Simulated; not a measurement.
# F6ZnTi, a composed functional: a self-consistent calculation at fixed positions

Program: an electronic-structure code (development build), plane waves with its own PAW datasets. The cell is a slab in vacuum. It was generated, and needn't be a real material.

## Input

Lengths are in Å, energies in eV and positions fractional. Keys for the starting density, mixing and convergence are left out.

```yaml
crystal:
  lattice:
    - [5.52068, 0.0, 0.0]
    - [2.608621, -4.567496, 0.0]
    - [0.0, 0.0, 20.44242565]
  atoms:
    - { symbol: F, position: [0.128329, 0.846176, 0.44294729] }
    - { symbol: F, position: [0.912481, 0.888161, 0.58419807] }
    - { symbol: F, position: [0.994314, 0.38995, 0.53781757] }
    - { symbol: F, position: [0.647984, 0.8726, 0.49896094] }
    - { symbol: F, position: [0.475238, 0.532122, 0.56934778] }
    - { symbol: F, position: [0.734796, 0.395903, 0.41580193] }
    - { symbol: Zn, position: [0.753136, 0.688694, 0.56814504] }
    - { symbol: Ti, position: [0.387752, 0.310842, 0.4689701] }
kpoints:
  mp_grid: { grid: [4, 4, 1], shift: [0.0, 0.5, 0.0] }
magnetization:
  spin_polarized: false
scf:
  occupations: { method: gaussian, width: 0.033 }
  lower_state_search: "off"
hamiltonian:
  pseudopotentials: { kind: paw }
  xc: { exchange: { pbe: 0.69, slater: 0.31 }, correlation: pbe }
efield:
  axis: 3
  dipole_correction: true
  amplitude: -0.041
basis:
  ecutwfc: 420
```

## Result

- Free energy: -10562.5670 eV per cell, -1320.3209 eV per atom (its zero depends on the PAW datasets)
- Energy extrapolated to zero smearing: -10562.5670 eV per cell
- Valence electrons: 66
- k-points at the start of the run: 8
- Spin: not polarised

Electrons near each atom are the smooth valence density's integral over a sphere (radii in Å: F 0.96, Zn 1.40, Ti 1.40). The spheres may overlap, only waves up to 11 Å⁻¹ are summed, and the values aren't ionic charges.

| Atom | Electrons |
|---|---|
| F 1 | 6.49 |
| F 2 | 6.71 |
| F 3 | 6.80 |
| F 4 | 6.77 |
| F 5 | 6.56 |
| F 6 | 6.49 |
| Zn 7 | 14.11 |
| Ti 8 | 9.99 |

Long-wave Fourier components of the smooth valence density, as its integral over the cell times exp(-iG·r), in electrons:

| h k l | d, Å | Re | Im |
|---|---|---|---|
| 0 0 1 | 20.442 | -60.9 | 4.75 |
| 0 0 2 | 10.221 | 47.1 | -8.27 |
| 0 0 3 | 6.814 | -28.1 | 9.67 |
| 0 0 4 | 5.111 | 8.49 | -8.67 |
| 1 0 0 | 4.794 | -0.96 | 13.6 |
| 1 0 1 | 4.667 | -3.43 | -10.0 |
| 1 0 -1 | 4.667 | 6.19 | -13.6 |
| 1 1 0 | 4.655 | -3.62 | 3.70 |
| 0 1 0 | 4.567 | -10.2 | 8.31 |
| 1 1 1 | 4.539 | 3.51 | -8.76 |
| 1 1 -1 | 4.539 | 5.49 | 1.40 |
| 0 1 1 | 4.458 | 2.31 | -8.14 |
| 0 1 -1 | 4.458 | 16.2 | -6.31 |
| 1 0 2 | 4.340 | 6.49 | 3.81 |

This state isn't known to be the ground state.
